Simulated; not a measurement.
# W2Se4, r2SCAN +U with spin-orbit coupling: a self-consistent calculation at fixed positions

Program: an electronic-structure code (development build), plane waves with its own PAW datasets. The cell is a known structure type with other elements put in, at an estimated volume. It was generated, and needn't be a real material.

## Input

Lengths are in Å, energies in eV and positions fractional. Keys for the starting density, mixing and convergence are left out.

```yaml
crystal:
  lattice:
    - [1.676134, 2.903147, 0.0]
    - [-1.676134, 2.903147, 0.0]
    - [0.0, 0.0, 13.100974]
  atoms:
    - { symbol: W, position: [0.33333, 0.33334, 0.25], spin: 1, spin_axis: [0.0, 0.0, 1.0] }
    - { symbol: W, position: [0.66666, 0.66667, 0.75], spin: 1, spin_axis: [0.0, 0.0, 1.0] }
    - { symbol: Se, position: [0.33333, 0.33334, 0.6225] }
    - { symbol: Se, position: [0.66666, 0.66667, 0.1225] }
    - { symbol: Se, position: [0.33333, 0.33334, 0.8775] }
    - { symbol: Se, position: [0.66667, 0.66667, 0.3775] }
kpoints:
  mp_grid: { grid: [6, 6, 2], shift: [0.0, 0.0, 0.5] }
magnetization:
  noncollinear: true
  spin_orbit: true
scf:
  occupations: { method: gaussian, width: 0.1181 }
hamiltonian:
  pseudopotentials: { kind: paw_fr }
  xc: r2scan
  hubbard:
    projectors: all-electron-ortho-atomic
    sites: [{ species: W, l: d, u_eff: 0.92 }]
basis:
  ecutwfc: 500
```

## Result

- Free energy: -42646.7974 eV per cell, -7107.7996 eV per atom (its zero depends on the PAW datasets)
- Energy extrapolated to zero smearing: -42646.7974 eV per cell
- Valence electrons: 92
- k-points at the start of the run: 7
- Spin: spinor wavefunctions, with every site's spin moment under 0.01 μB

Electrons near each atom are the smooth valence density's integral over a sphere (radii in Å: W 1.40, Se 1.40). The spheres may overlap, only waves up to 11 Å⁻¹ are summed, and the values aren't ionic charges.

| Atom | Electrons |
|---|---|
| W 1 | 12.51 |
| W 2 | 12.51 |
| Se 3 | 15.22 |
| Se 4 | 15.22 |
| Se 5 | 15.22 |
| Se 6 | 15.22 |

Eigenvalues of the Hubbard occupation matrices (spin and orbital together):

- W 1 5d: 0.44 0.44 0.46 0.46 0.48 0.48 0.54 0.54 0.57 0.57
- W 2 5d: 0.44 0.44 0.46 0.46 0.48 0.48 0.54 0.54 0.57 0.57

Long-wave Fourier components of the smooth valence density, as its integral over the cell times exp(-iG·r), in electrons:

| h k l | d, Å | Re | Im |
|---|---|---|---|
| 0 0 2 | 6.551 | -22.1 | 0.00 |
| 0 0 4 | 3.275 | -29.7 | 0.00 |
| 0 1 0 | 2.903 | -28.4 | 0.00 |
| 1 1 0 | 2.903 | -28.4 | 0.00 |
| 1 0 0 | 2.903 | -28.4 | 0.00 |
| 0 1 1 | 2.834 | 13.4 | 0.00 |
| 0 1 -1 | 2.834 | -13.4 | 0.00 |
| 1 0 1 | 2.834 | 13.4 | 0.00 |
| 1 0 -1 | 2.834 | -13.4 | 0.00 |
| 1 1 1 | 2.834 | -13.4 | 0.00 |
| 1 1 -1 | 2.834 | 13.4 | 0.00 |
| 0 1 2 | 2.654 | 5.57 | 0.00 |
| 0 1 -2 | 2.654 | 5.57 | 0.00 |
| 1 0 2 | 2.654 | 5.57 | 0.00 |

This state isn't known to be the ground state.
